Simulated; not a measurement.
# GaCe3, r2SCAN: a self-consistent calculation at fixed positions

Program: an electronic-structure code (development build), plane waves with its own PAW datasets. The cell is strained, with displaced atoms. It was generated, and needn't be a real material.

## Input

Lengths are in Å, energies in eV and positions fractional. Keys for the starting density, mixing and convergence are left out.

```yaml
crystal:
  lattice:
    - [5.066783, 0.048324, 0.102397]
    - [0.048324, 5.110675, 0.019026]
    - [0.102397, 0.019026, 4.986351]
  atoms:
    - { symbol: Ga, position: [0.013838, 0.950284, 0.030519] }
    - { symbol: Ce, position: [0.993416, 0.48172, 0.498775] }
    - { symbol: Ce, position: [0.518858, 0.995372, 0.484273] }
    - { symbol: Ce, position: [0.504407, 0.491511, 0.991952] }
kpoints:
  mp_grid: { grid: [4, 4, 4], shift: [0.5, 0.5, 0.5] }
magnetization:
  spin_polarized: false
scf:
  occupations: { method: fermi_dirac }
  lower_state_search: standard
hamiltonian:
  pseudopotentials: { kind: paw }
  xc: r2scan
basis:
  ecutwfc: 500
```

## Result

- Free energy: -23559.4811 eV per cell, -5889.8703 eV per atom (its zero depends on the PAW datasets)
- Energy extrapolated to zero smearing: -23559.1929 eV per cell
- Valence electrons: 49
- k-points at the start of the run: 32
- Spin: not polarised

Electrons near each atom are the smooth valence density's integral over a sphere (radii in Å: Ga 1.40, Ce 1.40). The spheres may overlap, only waves up to 11 Å⁻¹ are summed, and the values aren't ionic charges.

| Atom | Electrons |
|---|---|
| Ga 1 | 11.81 |
| Ce 2 | 9.33 |
| Ce 3 | 9.33 |
| Ce 4 | 9.33 |

Long-wave Fourier components of the smooth valence density, as its integral over the cell times exp(-iG·r), in electrons:

| h k l | d, Å | Re | Im |
|---|---|---|---|
| 0 1 0 | 5.110 | 2.52 | 2.34 |
| 1 0 0 | 5.063 | 3.05 | 0.59 |
| 0 0 1 | 4.983 | 2.90 | -2.62 |
| 1 1 0 | 3.631 | 3.99 | 2.00 |
| 1 0 1 | 3.626 | 3.75 | -3.32 |
| 0 1 1 | 3.580 | 4.14 | 0.57 |
| 1 -1 0 | 3.563 | 3.48 | -3.09 |
| 0 1 -1 | 3.555 | 2.96 | 5.82 |
| 1 0 -1 | 3.482 | 4.12 | 0.06 |
| 1 1 1 | 2.983 | 22.3 | 1.42 |
| 1 -1 1 | 2.932 | 20.3 | -5.60 |
| 1 1 -1 | 2.888 | 20.5 | 3.31 |
| 1 -1 -1 | 2.866 | 20.8 | -3.68 |
| 0 2 0 | 2.555 | 16.4 | 6.11 |

This state isn't known to be the ground state.
